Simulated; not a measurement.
# Be2, a composed functional: a self-consistent calculation at fixed positions

Program: an electronic-structure code (development build), plane waves with its own PAW datasets. The system is an isolated atom, molecule or cluster in a periodic box.

## Input

Lengths are in Å, energies in eV and positions fractional. Keys for the starting density, mixing and convergence are left out.

```yaml
crystal:
  lattice:
    - [11.713309, 0.0, 0.0]
    - [0.0, 11.713309, 0.0]
    - [0.0, 0.0, 11.713309]
  atoms:
    - { symbol: Be, position: [0.5, 0.5, 0.416214467], spin: 1.0 }
    - { symbol: Be, position: [0.5, 0.5, 0.583785533], spin: 1.0 }
kpoints:
  mp_grid: { grid: [1, 1, 1], shift: [0.0, 0.0, 0.0] }
magnetization:
  spin_polarized: true
scf:
  occupations: { method: gaussian, width: 0.153 }
hamiltonian:
  pseudopotentials: { kind: paw }
  xc: { exchange: r2scan, correlation: pbe }
basis:
  ecutwfc: 500
```

## Result

- Free energy: -179.4092 eV per cell, -89.7046 eV per atom (its zero depends on the PAW datasets)
- Energy extrapolated to zero smearing: -179.4092 eV per cell
- Valence electrons: 4
- k-points at the start of the run: 1 (the crystal's symmetry wasn't imposed)
- Spin: collinear
- Total spin moment of the cell: about 0.0 μB

Electrons near each atom are the smooth valence density's integral over a sphere (radii in Å: Be 1.31). The spheres may overlap, only waves up to 11 Å⁻¹ are summed, and the values aren't ionic charges. The spin moments are the program's own, from other spheres that don't overlap.

| Atom | Electrons | Spin moment, μB |
|---|---|---|
| Be 1 | 1.35 | 0.12 |
| Be 2 | 1.35 | -0.12 |

Long-wave Fourier components of the smooth valence density, as its integral over the cell times exp(-iG·r), in electrons:

| h k l | d, Å | Re | Im |
|---|---|---|---|
| 0 0 1 | 11.713 | -2.96 | 0.00 |
| 0 1 0 | 11.713 | -3.66 | 0.00 |
| 1 0 0 | 11.713 | -3.66 | 0.00 |
| 0 1 1 | 8.283 | 2.73 | 0.00 |
| 0 1 -1 | 8.283 | 2.73 | 0.00 |
| 1 0 1 | 8.283 | 2.73 | 0.00 |
| 1 0 -1 | 8.283 | 2.73 | 0.00 |
| 1 1 0 | 8.283 | 3.36 | 0.00 |
| 1 -1 0 | 8.283 | 3.36 | 0.00 |
| 1 1 1 | 6.763 | -2.52 | 0.00 |
| 1 1 -1 | 6.763 | -2.52 | 0.00 |
| 1 -1 1 | 6.763 | -2.52 | 0.00 |
| 1 -1 -1 | 6.763 | -2.52 | 0.00 |
| 0 0 2 | 5.857 | 1.06 | 0.00 |

This state isn't known to be the ground state.
